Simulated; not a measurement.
# O6Cr2, r2SCAN with spin-orbit coupling: a self-consistent calculation at fixed positions

Program: an electronic-structure code (development build), plane waves with its own PAW datasets. The cell is strained, with displaced atoms. It was generated, and needn't be a real material.

## Input

Lengths are in Å, energies in eV and positions fractional. Keys for the starting density, mixing and convergence are left out.

```yaml
crystal:
  lattice:
    - [2.40142821, 4.22791822, -0.00146101]
    - [2.37490585, -4.21307476, -0.05361853]
    - [0.06605175, -0.03500533, -5.79832217]
  atoms:
    - { symbol: O, position: [0.13265637, 0.44089262, 0.73643086] }
    - { symbol: O, position: [0.47645903, 0.16993514, 0.24524972] }
    - { symbol: Cr, position: [0.91865781, 0.08674968, 0.73449976] }
    - { symbol: Cr, position: [0.10783378, 0.92195092, 0.25548913] }
    - { symbol: O, position: [0.88601533, 0.87793898, 0.99140482] }
    - { symbol: O, position: [0.89697441, 0.85896517, 0.49715288] }
    - { symbol: O, position: [0.66423438, 0.18136131, 0.7346006] }
    - { symbol: O, position: [0.19806968, 0.65298637, 0.25393731] }
kpoints:
  mp_grid: { grid: [4, 4, 3], shift: [0.0, 0.5, 0.0] }
magnetization:
  noncollinear: true
  spin_orbit: true
scf:
  occupations: { method: gaussian, width: 0.0219 }
hamiltonian:
  pseudopotentials: { kind: paw_fr }
  xc: r2scan
basis:
  ecutwfc: 500
```

## Result

- Free energy: -10168.9327 eV per cell, -1271.1166 eV per atom (its zero depends on the PAW datasets)
- Energy extrapolated to zero smearing: -10168.9327 eV per cell
- Valence electrons: 64
- k-points at the start of the run: 24
- Spin: spinor wavefunctions, with every site's spin moment under 0.01 μB

Electrons near each atom are the smooth valence density's integral over a sphere (radii in Å: O 0.95, Cr 1.40). The spheres may overlap, only waves up to 11 Å⁻¹ are summed, and the values aren't ionic charges.

| Atom | Electrons |
|---|---|
| O 1 | 5.88 |
| O 2 | 5.70 |
| Cr 3 | 17.41 |
| Cr 4 | 16.80 |
| O 5 | 5.73 |
| O 6 | 5.84 |
| O 7 | 5.79 |
| O 8 | 5.68 |

Long-wave Fourier components of the smooth valence density, as the integral over the cell of the density times exp(-iG·r), in electrons:

| h k l | d, Å | Re | Im |
|---|---|---|---|
| 0 0 1 | 5.797 | -2.53 | 0.09 |
| 1 -1 0 | 4.220 | 6.03 | -1.18 |
| 1 0 0 | 4.168 | 23.1 | 0.04 |
| 0 1 0 | 4.145 | 22.5 | 0.30 |
| 1 -1 -1 | 3.432 | 24.9 | -1.08 |
| 0 1 1 | 3.414 | 15.0 | -1.87 |
| 1 0 1 | 3.407 | -18.4 | 4.96 |
| 1 -1 1 | 3.392 | -24.4 | 0.86 |
| 1 0 -1 | 3.362 | 15.2 | -4.93 |
| 0 1 -1 | 3.331 | -15.5 | 2.42 |
| 0 0 2 | 2.898 | -26.0 | -2.06 |
| 2 -1 0 | 2.431 | 8.69 | 11.8 |
| 1 -2 0 | 2.417 | 7.17 | -13.7 |
| 0 1 2 | 2.405 | -8.79 | 10.3 |

This state isn't known to be the ground state.
